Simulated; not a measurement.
# Au2Cr2S4, PBE: a self-consistent calculation at fixed positions

Program: an electronic-structure code (development build), plane waves with its own PAW datasets. The cell is disordered. It was generated, and needn't be a real material.

## Input

Lengths are in Å, energies in eV and positions fractional. Keys for the starting density, mixing and convergence are left out.

```yaml
crystal:
  lattice:
    - [4.673636, -0.791829, -0.086658]
    - [-0.20343, 5.722854, 0.833227]
    - [0.829523, 1.045294, 5.91393]
  atoms:
    - { symbol: Au, position: [0.429081, 0.40006, 0.08659] }
    - { symbol: Au, position: [0.456478, 0.875021, 0.435259] }
    - { symbol: Cr, position: [0.757266, 0.034459, 0.830224] }
    - { symbol: Cr, position: [0.004639, 0.60974, 0.828467] }
    - { symbol: S, position: [0.137578, 0.427206, 0.48149] }
    - { symbol: S, position: [0.205405, 0.931365, 0.052779] }
    - { symbol: S, position: [0.000106, 0.05146, 0.379886] }
    - { symbol: S, position: [0.636076, 0.454017, 0.559159] }
kpoints:
  mp_grid: { grid: [4, 4, 3], shift: [0.5, 0.5, 0.5] }
magnetization:
  spin_polarized: false
scf:
  occupations: { method: fermi_dirac }
  lower_state_search: "off"
hamiltonian:
  pseudopotentials: { kind: paw }
  xc: pbe
basis:
  ecutwfc: 420
```

## Result

- Free energy: -36655.5488 eV per cell, -4581.9436 eV per atom (its zero depends on the PAW datasets)
- Energy extrapolated to zero smearing: -36655.3361 eV per cell
- Valence electrons: 90
- k-points at the start of the run: 24
- Spin: not polarised

Electrons near each atom are the smooth valence density's integral over a sphere (radii in Å: Au 1.40, Cr 1.40, S 1.32). The spheres may overlap, only waves up to 11 Å⁻¹ are summed, and the values aren't ionic charges.

| Atom | Electrons |
|---|---|
| Au 1 | 17.73 |
| Au 2 | 17.83 |
| Cr 3 | 12.78 |
| Cr 4 | 12.85 |
| S 5 | 5.27 |
| S 6 | 5.21 |
| S 7 | 5.28 |
| S 8 | 5.19 |

Long-wave Fourier components of the smooth valence density, as its integral over the cell times exp(-iG·r), in electrons:

| h k l | d, Å | Re | Im |
|---|---|---|---|
| 0 0 1 | 5.696 | 2.71 | 2.98 |
| 0 1 0 | 5.345 | 0.79 | 4.18 |
| 0 1 1 | 4.767 | -16.1 | -10.7 |
| 1 0 0 | 4.582 | -11.2 | -3.54 |
| 1 -1 0 | 3.988 | -5.20 | 6.01 |
| 1 0 1 | 3.889 | -11.1 | 18.0 |
| 1 -1 -1 | 3.446 | 14.7 | 1.91 |
| 0 1 -1 | 3.378 | -6.21 | -8.78 |
| 1 0 -1 | 3.319 | 19.4 | -16.1 |
| 1 1 1 | 3.178 | -4.47 | 19.3 |
| 1 1 0 | 3.125 | -0.65 | 12.2 |
| 1 -1 1 | 3.114 | 12.0 | -20.1 |
| 0 1 2 | 2.953 | -15.4 | 17.4 |
| 0 0 2 | 2.848 | 8.88 | 13.2 |

This state isn't known to be the ground state.
